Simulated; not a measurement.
# MoK3F6, r2SCAN: a self-consistent calculation at fixed positions

Program: an electronic-structure code (development build), plane waves with its own PAW datasets. The cell is a known structure type with other elements put in, at an estimated volume. It was generated, and needn't be a real material.

## Input

Lengths are in Å, energies in eV and positions fractional. Keys for the starting density, mixing and convergence are left out.

```yaml
crystal:
  lattice:
    - [0.0, 4.448583, 4.448583]
    - [4.448583, 0.0, 4.448583]
    - [4.448583, 4.448583, 0.0]
  atoms:
    - { symbol: Mo, position: [0.0, 0.0, 0.0] }
    - { symbol: K, position: [0.25, 0.25, 0.25] }
    - { symbol: K, position: [0.75, 0.75, 0.75] }
    - { symbol: K, position: [0.5, 0.5, 0.5] }
    - { symbol: F, position: [0.7971, 0.2029, 0.2029] }
    - { symbol: F, position: [0.2029, 0.7971, 0.2029] }
    - { symbol: F, position: [0.2029, 0.7971, 0.7971] }
    - { symbol: F, position: [0.7971, 0.2029, 0.7971] }
    - { symbol: F, position: [0.2029, 0.2029, 0.7971] }
    - { symbol: F, position: [0.7971, 0.7971, 0.2029] }
kpoints:
  mp_grid: { grid: [4, 4, 4], shift: [0.0, 0.0, 0.0] }
magnetization:
  spin_polarized: false
scf:
  occupations: { method: fermi_dirac }
  lower_state_search: "off"
hamiltonian:
  pseudopotentials: { kind: paw }
  xc: r2scan
basis:
  ecutwfc: 500
```

## Result

- Free energy: -14458.6722 eV per cell, -1445.8672 eV per atom (its zero depends on the PAW datasets)
- Energy extrapolated to zero smearing: -14458.4808 eV per cell
- Valence electrons: 83
- k-points at the start of the run: 8
- Spin: not polarised

Electrons near each atom are the smooth valence density's integral over a sphere (radii in Å: Mo 1.40, K 1.40, F 0.96). The spheres may overlap, only waves up to 11 Å⁻¹ are summed, and the values aren't ionic charges.

| Atom | Electrons |
|---|---|
| Mo 1 | 15.23 |
| K 2 | 7.80 |
| K 3 | 7.80 |
| K 4 | 7.88 |
| F 5 | 6.85 |
| F 6 | 6.85 |
| F 7 | 6.85 |
| F 8 | 6.85 |
| F 9 | 6.85 |
| F 10 | 6.85 |

Long-wave Fourier components of the smooth valence density, as its integral over the cell times exp(-iG·r), in electrons:

| h k l | d, Å | Re | Im |
|---|---|---|---|
| 1 1 1 | 5.137 | 15.3 | 0.00 |
| 0 0 1 | 5.137 | 15.3 | 0.00 |
| 0 1 0 | 5.137 | 15.3 | 0.00 |
| 1 0 0 | 5.137 | 15.3 | 0.00 |
| 0 1 1 | 4.449 | 18.6 | 0.00 |
| 1 0 1 | 4.449 | 18.6 | 0.00 |
| 1 1 0 | 4.449 | 18.6 | 0.00 |
| 0 1 -1 | 3.146 | 16.3 | 0.00 |
| 1 0 -1 | 3.146 | 16.3 | 0.00 |
| 1 1 2 | 3.146 | 16.3 | 0.00 |
| 1 2 1 | 3.146 | 16.3 | 0.00 |
| 1 -1 0 | 3.146 | 16.3 | 0.00 |
| 2 1 1 | 3.146 | 16.3 | 0.00 |
| 0 1 2 | 2.683 | 0.32 | 0.00 |

This state isn't known to be the ground state.
